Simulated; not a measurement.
# CsCl3, PBE: a self-consistent calculation at fixed positions

Program: an electronic-structure code (development build), plane waves with its own PAW datasets. The system is an isolated atom, molecule or cluster in a periodic box.

## Input

Lengths are in Å, energies in eV and positions fractional. Keys for the starting density, mixing and convergence are left out.

```yaml
crystal:
  lattice:
    - [13.750503, 0.0, 0.0]
    - [0.0, 13.750503, 0.0]
    - [0.0, 0.0, 13.750503]
  atoms:
    - { symbol: Cs, position: [0.5, 0.5, 0.5] }
    - { symbol: Cl, position: [0.716164961, 0.5, 0.5888042] }
    - { symbol: Cl, position: [0.39191752, 0.687204347, 0.5888042] }
    - { symbol: Cl, position: [0.39191752, 0.312795653, 0.5888042] }
kpoints:
  mp_grid: { grid: [1, 1, 1], shift: [0.0, 0.0, 0.0] }
magnetization:
  spin_polarized: false
scf:
  occupations: { method: fermi_dirac }
  lower_state_search: "off"
hamiltonian:
  pseudopotentials: { kind: paw }
  xc: pbe
basis:
  ecutwfc: 420
```

## Result

- Free energy: -8910.1512 eV per cell, -2227.5378 eV per atom (its zero depends on the PAW datasets)
- Energy extrapolated to zero smearing: -8909.8473 eV per cell
- Valence electrons: 30
- k-points at the start of the run: 1
- Spin: not polarised

Electrons near each atom are the smooth valence density's integral over a sphere (radii in Å: Cs 1.40, Cl 1.28). The spheres may overlap, only waves up to 11 Å⁻¹ are summed, and the values aren't ionic charges.

| Atom | Electrons |
|---|---|
| Cs 1 | 6.68 |
| Cl 2 | 5.96 |
| Cl 3 | 5.96 |
| Cl 4 | 5.96 |

Long-wave Fourier components of the smooth valence density, as its integral over the cell times exp(-iG·r), in electrons:

| h k l | d, Å | Re | Im |
|---|---|---|---|
| 0 0 1 | 13.751 | -25.7 | 11.1 |
| 0 1 0 | 13.751 | -20.2 | 0.00 |
| 1 0 0 | 13.751 | -20.2 | -1.93 |
| 0 1 1 | 9.723 | 17.6 | -6.31 |
| 0 1 -1 | 9.723 | 17.6 | 6.31 |
| 1 0 1 | 9.723 | 18.6 | -4.72 |
| 1 0 -1 | 9.723 | 16.6 | 7.88 |
| 1 1 0 | 9.723 | 13.0 | -3.32 |
| 1 -1 0 | 9.723 | 13.0 | -3.32 |
| 1 1 1 | 7.939 | -9.96 | 5.51 |
| 1 1 -1 | 7.939 | -13.3 | -0.08 |
| 1 -1 1 | 7.939 | -9.96 | 5.51 |
| 1 -1 -1 | 7.939 | -13.3 | -0.08 |
| 0 0 2 | 6.875 | 15.1 | -16.8 |

This state isn't known to be the ground state.
